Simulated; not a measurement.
# CoV2O6, a composed functional: a self-consistent calculation at fixed positions

Program: an electronic-structure code (development build), plane waves with its own PAW datasets. The cell matches entry 2002322 of the Crystallography Open Database, at 1.011 times its volume per atom.

## Input

Lengths are in Å, energies in eV and positions fractional. Keys for the starting density, mixing and convergence are left out.

```yaml
crystal:
  lattice:
    - [0.0, 3.520802, 0.0]
    - [4.64489, -1.760401, 0.0]
    - [2.442702, 0.0, -6.185321]
  atoms:
    - { symbol: Co, position: [0.0, 0.0, 0.0] }
    - { symbol: V, position: [0.8148, 0.6126, 0.6554] }
    - { symbol: V, position: [0.2022, 0.3874, 0.3446] }
    - { symbol: O, position: [0.673, 0.308, 0.89] }
    - { symbol: O, position: [0.365, 0.692, 0.11] }
    - { symbol: O, position: [0.978, 0.93, 0.723] }
    - { symbol: O, position: [0.048, 0.07, 0.277] }
    - { symbol: O, position: [0.708, 0.384, 0.436] }
    - { symbol: O, position: [0.324, 0.616, 0.564] }
kpoints:
  mp_grid: { grid: [3, 3, 2], shift: [0, 0, 0] }
magnetization:
  spin_polarized: false
scf:
  occupations: { method: fermi_dirac }
hamiltonian:
  pseudopotentials: { kind: paw }
  xc:
    exchange: pbe
    correlation: pbe
    exx: { coeff: 0.372, omega: 0.14 }
basis:
  ecutwfc: 420
```

## Result

The hybrid ran on the mesh above. Its free energy and density were then corrected to a 6×4×3 mesh, by adding the change that a PBE run showed between the two meshes.

- Free energy: -14348.6334 eV per cell, -1594.2926 eV per atom (its zero depends on the PAW datasets)
- Valence electrons: 79
- k-points at the start of the run: 8
- Spin: not polarised

Electrons near each atom are the smooth valence density's integral over a sphere (radii in Å: Co 1.39, V 1.40, O 0.95). The spheres may overlap, only waves up to 11 Å⁻¹ are summed, and the values aren't ionic charges.

| Atom | Electrons |
|---|---|
| Co 1 | 16.30 |
| V 2 | 14.19 |
| V 3 | 14.19 |
| O 4 | 5.74 |
| O 5 | 5.74 |
| O 6 | 5.76 |
| O 7 | 5.76 |
| O 8 | 5.84 |
| O 9 | 5.84 |

Long-wave Fourier components of the smooth valence density, as its integral over the cell times exp(-iG·r), in electrons:

| h k l | d, Å | Re | Im |
|---|---|---|---|
| 0 0 1 | 6.185 | -0.72 | 0.00 |
| 0 1 1 | 4.376 | 13.8 | 0.00 |
| 0 1 0 | 4.320 | -2.84 | 0.00 |
| 1 0 0 | 3.260 | 19.2 | -0.07 |
| 1 -1 0 | 3.260 | 19.2 | -0.07 |
| 0 1 2 | 3.114 | 28.1 | 0.00 |
| 0 0 2 | 3.093 | 5.76 | 0.00 |
| 1 0 1 | 3.065 | -9.05 | 1.53 |
| 1 -1 -1 | 3.065 | -9.05 | 1.53 |
| 0 1 -1 | 3.054 | 31.3 | 0.00 |
| 1 0 -1 | 2.732 | 21.6 | -0.57 |
| 1 -1 1 | 2.732 | 21.6 | -0.57 |
| 1 0 2 | 2.417 | 0.84 | 1.54 |
| 1 -1 -2 | 2.417 | 0.84 | 1.54 |

This state isn't known to be the ground state.
